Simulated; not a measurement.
# O7SrAl2B2, r2SCAN: a self-consistent calculation at fixed positions

Program: an electronic-structure code (development build), plane waves with its own PAW datasets. The cell is strained, with displaced atoms. It was generated, and needn't be a real material.

## Input

Lengths are in Å, energies in eV and positions fractional. Keys for the starting density, mixing and convergence are left out.

```yaml
crystal:
  lattice:
    - [2.476906, 4.361497, 0.003849]
    - [-2.530548, 4.392468, -0.022573]
    - [0.060869, -2.935573, 8.223086]
  atoms:
    - { symbol: O, position: [0.526515, 0.465592, 0.498302] }
    - { symbol: O, position: [0.302268, 0.955242, 0.798591] }
    - { symbol: O, position: [0.515506, 0.328718, 0.780064] }
    - { symbol: O, position: [0.957376, 0.522982, 0.791057] }
    - { symbol: O, position: [0.483305, 0.02537, 0.204614] }
    - { symbol: O, position: [0.021858, 0.693337, 0.2022] }
    - { symbol: O, position: [0.69419, 0.47204, 0.214337] }
    - { symbol: Sr, position: [0.001573, 0.023966, 0.009436] }
    - { symbol: Al, position: [0.562011, 0.561535, 0.720423] }
    - { symbol: Al, position: [0.448001, 0.457569, 0.274535] }
    - { symbol: B, position: [0.737893, 0.751511, 0.192648] }
    - { symbol: B, position: [0.278946, 0.271501, 0.796782] }
kpoints:
  mp_grid: { grid: [4, 4, 3], shift: [0.0, 0.5, 0.0] }
magnetization:
  spin_polarized: false
scf:
  occupations: { method: fermi_dirac }
  lower_state_search: "off"
hamiltonian:
  pseudopotentials: { kind: paw }
  xc: r2scan
basis:
  ecutwfc: 500
```

## Result

- Free energy: -8943.0227 eV per cell, -745.2519 eV per atom (its zero depends on the PAW datasets)
- Energy extrapolated to zero smearing: -8943.0227 eV per cell
- Valence electrons: 64
- k-points at the start of the run: 24
- Spin: not polarised

Electrons near each atom are the smooth valence density's integral over a sphere (radii in Å: O 0.95, Sr 1.40, Al 1.40, B 1.15). The spheres may overlap, only waves up to 11 Å⁻¹ are summed, and the values aren't ionic charges.

| Atom | Electrons |
|---|---|
| O 1 | 5.73 |
| O 2 | 5.82 |
| O 3 | 6.02 |
| O 4 | 5.86 |
| O 5 | 5.94 |
| O 6 | 6.01 |
| O 7 | 5.95 |
| Sr 8 | 8.00 |
| Al 9 | 4.67 |
| Al 10 | 4.30 |
| B 11 | 5.25 |
| B 12 | 4.20 |

Long-wave Fourier components of the smooth valence density, as its integral over the cell times exp(-iG·r), in electrons:

| h k l | d, Å | Re | Im |
|---|---|---|---|
| 0 0 1 | 8.216 | 12.3 | -0.43 |
| 1 1 -1 | 4.312 | -5.40 | -2.18 |
| 0 1 0 | 4.294 | -5.80 | -1.21 |
| 1 0 0 | 4.263 | -5.14 | 1.64 |
| 0 1 -1 | 4.133 | 3.49 | 2.47 |
| 1 1 0 | 4.119 | 3.64 | -1.20 |
| 0 0 2 | 4.108 | -20.2 | -1.40 |
| 1 0 -1 | 4.071 | 2.25 | -0.74 |
| 1 1 -2 | 3.575 | 14.4 | -0.66 |
| 1 0 1 | 3.551 | 18.5 | -1.53 |
| 0 1 1 | 3.546 | 17.3 | -0.13 |
| 0 1 -2 | 3.288 | 1.72 | -0.95 |
| 1 1 1 | 3.266 | -0.64 | -0.59 |
| 1 0 -2 | 3.239 | -0.05 | 0.28 |

This state isn't known to be the ground state.
